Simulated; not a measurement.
# BeK4As2, a composed functional: a self-consistent calculation at fixed positions

Program: an electronic-structure code (development build), plane waves with its own PAW datasets. The cell is strained, with displaced atoms. It was generated, and needn't be a real material.

## Input

Lengths are in Å, energies in eV and positions fractional. Keys for the starting density, mixing and convergence are left out.

```yaml
crystal:
  lattice:
    - [2.836231, 5.051992, -0.097768]
    - [-2.800649, 5.031448, -0.083026]
    - [-0.034178, -3.519166, 8.616039]
  atoms:
    - { symbol: Be, position: [0.032869, 0.989845, 0.988065] }
    - { symbol: K, position: [0.376563, 0.341368, 0.138726] }
    - { symbol: K, position: [0.604277, 0.660293, 0.878561] }
    - { symbol: As, position: [0.064631, 0.058136, 0.23172] }
    - { symbol: As, position: [0.916635, 0.926498, 0.774245] }
    - { symbol: K, position: [0.22705, 0.204232, 0.639505] }
    - { symbol: K, position: [0.800841, 0.809292, 0.398834] }
kpoints:
  mp_grid: { grid: [2, 2, 1], shift: [0, 0, 0] }
magnetization:
  spin_polarized: false
scf:
  occupations: { method: cold, width: 0.2946 }
hamiltonian:
  pseudopotentials: { kind: paw }
  xc:
    exchange: pbe
    correlation: pbe
    exx: { coeff: 0.372, omega: 0.14 }
basis:
  ecutwfc: 420
```

## Result

The hybrid ran on the mesh above. Its free energy and density were then corrected to a 4×4×2 mesh, by adding the change that a PBE run showed between the two meshes.

- Free energy: -15967.9889 eV per cell, -2281.1413 eV per atom (its zero depends on the PAW datasets)
- Valence electrons: 68
- k-points at the start of the run: 4
- Spin: not polarised

Electrons near each atom are the smooth valence density's integral over a sphere (radii in Å: Be 1.31, K 1.40, As 1.40). The spheres may overlap, only waves up to 11 Å⁻¹ are summed, and the values aren't ionic charges.

| Atom | Electrons |
|---|---|
| Be 1 | 2.46 |
| K 2 | 7.84 |
| K 3 | 7.83 |
| As 4 | 14.05 |
| As 5 | 14.27 |
| K 6 | 7.82 |
| K 7 | 7.83 |

Long-wave Fourier components of the smooth valence density, as its integral over the cell times exp(-iG·r), in electrons:

| h k l | d, Å | Re | Im |
|---|---|---|---|
| 0 0 1 | 8.552 | 4.95 | 0.79 |
| 1 1 -1 | 4.979 | 15.5 | 1.22 |
| 1 0 0 | 4.826 | 17.2 | 0.23 |
| 0 1 0 | 4.806 | 21.9 | 1.11 |
| 1 0 -1 | 4.640 | 3.72 | 0.35 |
| 1 1 0 | 4.633 | 4.12 | 2.97 |
| 0 1 -1 | 4.602 | 5.79 | 0.07 |
| 0 0 2 | 4.276 | -23.1 | 0.98 |
| 1 1 -2 | 4.034 | -15.0 | -3.02 |
| 0 1 1 | 3.871 | -12.6 | -0.12 |
| 1 0 1 | 3.869 | -13.0 | -1.64 |
| 1 0 -2 | 3.597 | 3.39 | 1.23 |
| 0 1 -2 | 3.569 | 4.40 | 1.64 |
| 1 1 1 | 3.532 | 3.74 | -4.09 |

This state isn't known to be the ground state.
